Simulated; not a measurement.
# Al15P16, LDA: a self-consistent calculation at fixed positions

Program: an electronic-structure code (development build), plane waves with its own PAW datasets. The cell is a crystal's, with a point defect. It was generated, and needn't be a real material.

## Input

Lengths are in Å, energies in eV and positions fractional. Keys for the starting density, mixing and convergence are left out.

```yaml
crystal:
  lattice:
    - [-2.765461, 5.529184, 8.294401]
    - [8.291521, 5.525637, -2.764056]
    - [-2.765983, 5.528589, -2.764578]
  atoms:
    - { symbol: Al, position: [0.99696, 0.994963, 0.972241] }
    - { symbol: Al, position: [0.492076, 0.498922, 0.981901] }
    - { symbol: Al, position: [0.736438, 0.764292, 0.472885] }
    - { symbol: Al, position: [0.004505, 0.519349, 0.531743] }
    - { symbol: Al, position: [0.146867, 0.905907, 0.464305] }
    - { symbol: Al, position: [0.372069, 0.122328, 0.990618] }
    - { symbol: Al, position: [0.463929, 0.016551, 0.51172] }
    - { symbol: Al, position: [0.641582, 0.374647, 0.489593] }
    - { symbol: Al, position: [0.733395, 0.249394, 0.035359] }
    - { symbol: Al, position: [0.880406, 0.627399, 0.012066] }
    - { symbol: Al, position: [0.136147, 0.394587, 0.941871] }
    - { symbol: Al, position: [0.245101, 0.752891, 0.024501] }
    - { symbol: Al, position: [0.347326, 0.636668, 0.498174] }
    - { symbol: Al, position: [0.639599, 0.836343, 0.939012] }
    - { symbol: Al, position: [0.900876, 0.106752, 0.503092] }
    - { symbol: P, position: [0.214615, 0.194506, 0.880154] }
    - { symbol: P, position: [0.719676, 0.688635, 0.933752] }
    - { symbol: P, position: [0.922263, 0.950824, 0.407297] }
    - { symbol: P, position: [0.167695, 0.67828, 0.378493] }
    - { symbol: P, position: [0.303431, 0.060733, 0.35597] }
    - { symbol: P, position: [0.442232, 0.444062, 0.36114] }
    - { symbol: P, position: [0.556142, 0.313557, 0.858955] }
    - { symbol: P, position: [0.699571, 0.226404, 0.312048] }
    - { symbol: P, position: [0.811992, 0.584278, 0.373522] }
    - { symbol: P, position: [0.923644, 0.440471, 0.880384] }
    - { symbol: P, position: [0.05413, 0.816682, 0.880854] }
    - { symbol: P, position: [0.313427, 0.546421, 0.893592] }
    - { symbol: P, position: [0.467575, 0.990744, 0.849747] }
    - { symbol: P, position: [0.549849, 0.782425, 0.371033] }
    - { symbol: P, position: [0.791378, 0.048313, 0.87642] }
    - { symbol: P, position: [0.026337, 0.314587, 0.339813] }
kpoints:
  mp_grid: { grid: [2, 2, 3], shift: [0.0, 0.0, 0.0] }
magnetization:
  spin_polarized: false
scf:
  occupations: { method: fermi_dirac }
  lower_state_search: "off"
hamiltonian:
  pseudopotentials: { kind: paw }
  xc: lda
basis:
  ecutwfc: 420
```

## Result

- Free energy: -19304.3859 eV per cell, -622.7221 eV per atom (its zero depends on the PAW datasets)
- Energy extrapolated to zero smearing: -19304.2442 eV per cell
- Valence electrons: 125
- k-points at the start of the run: 8
- Spin: not polarised

Electrons near each atom are the smooth valence density's integral over a sphere (radii in Å: Al 1.40, P 1.39). The spheres may overlap, only waves up to 11 Å⁻¹ are summed, and the values aren't ionic charges.

| Atom | Electrons |
|---|---|
| Al 1 | 2.11 |
| Al 2 | 2.30 |
| Al 3 | 2.27 |
| Al 4 | 2.44 |
| Al 5 | 2.38 |
| Al 6 | 2.87 |
| Al 7 | 2.14 |
| Al 8 | 2.28 |
| Al 9 | 2.83 |
| Al 10 | 2.78 |
| Al 11 | 2.33 |
| Al 12 | 1.99 |
| Al 13 | 2.27 |
| Al 14 | 2.64 |
| Al 15 | 2.76 |
| P 16 | 4.52 |
| P 17 | 5.03 |
| P 18 | 4.84 |
| P 19 | 4.92 |
| P 20 | 4.87 |
| P 21 | 4.27 |
| P 22 | 4.66 |
| P 23 | 4.92 |
| P 24 | 4.68 |
| P 25 | 4.73 |
| P 26 | 4.69 |
| P 27 | 4.79 |
| P 28 | 4.68 |
| P 29 | 4.56 |
| P 30 | 4.55 |
| P 31 | 4.31 |

Long-wave Fourier components of the smooth valence density, as its integral over the cell times exp(-iG·r), in electrons:

| h k l | d, Å | Re | Im |
|---|---|---|---|
| 1 0 0 | 9.891 | 0.46 | 4.05 |
| 0 1 0 | 9.888 | -1.29 | 1.86 |
| 1 -1 0 | 7.819 | -0.46 | -3.97 |
| 0 0 1 | 6.385 | 4.58 | -1.81 |
| 1 1 0 | 6.383 | 0.53 | 2.06 |
| 1 0 1 | 6.135 | -0.02 | -0.81 |
| 0 1 1 | 6.133 | -0.09 | -1.15 |
| 1 1 1 | 5.528 | -9.88 | -0.48 |
| 1 -1 1 | 4.946 | 2.05 | -0.36 |
| 2 0 0 | 4.946 | -0.40 | 3.04 |
| 1 -1 -1 | 4.945 | 1.90 | -1.53 |
| 0 2 0 | 4.944 | 2.35 | -2.41 |
| 1 0 -1 | 4.827 | -2.31 | 0.80 |
| 0 1 -1 | 4.827 | -1.92 | -5.37 |

This state isn't known to be the ground state.
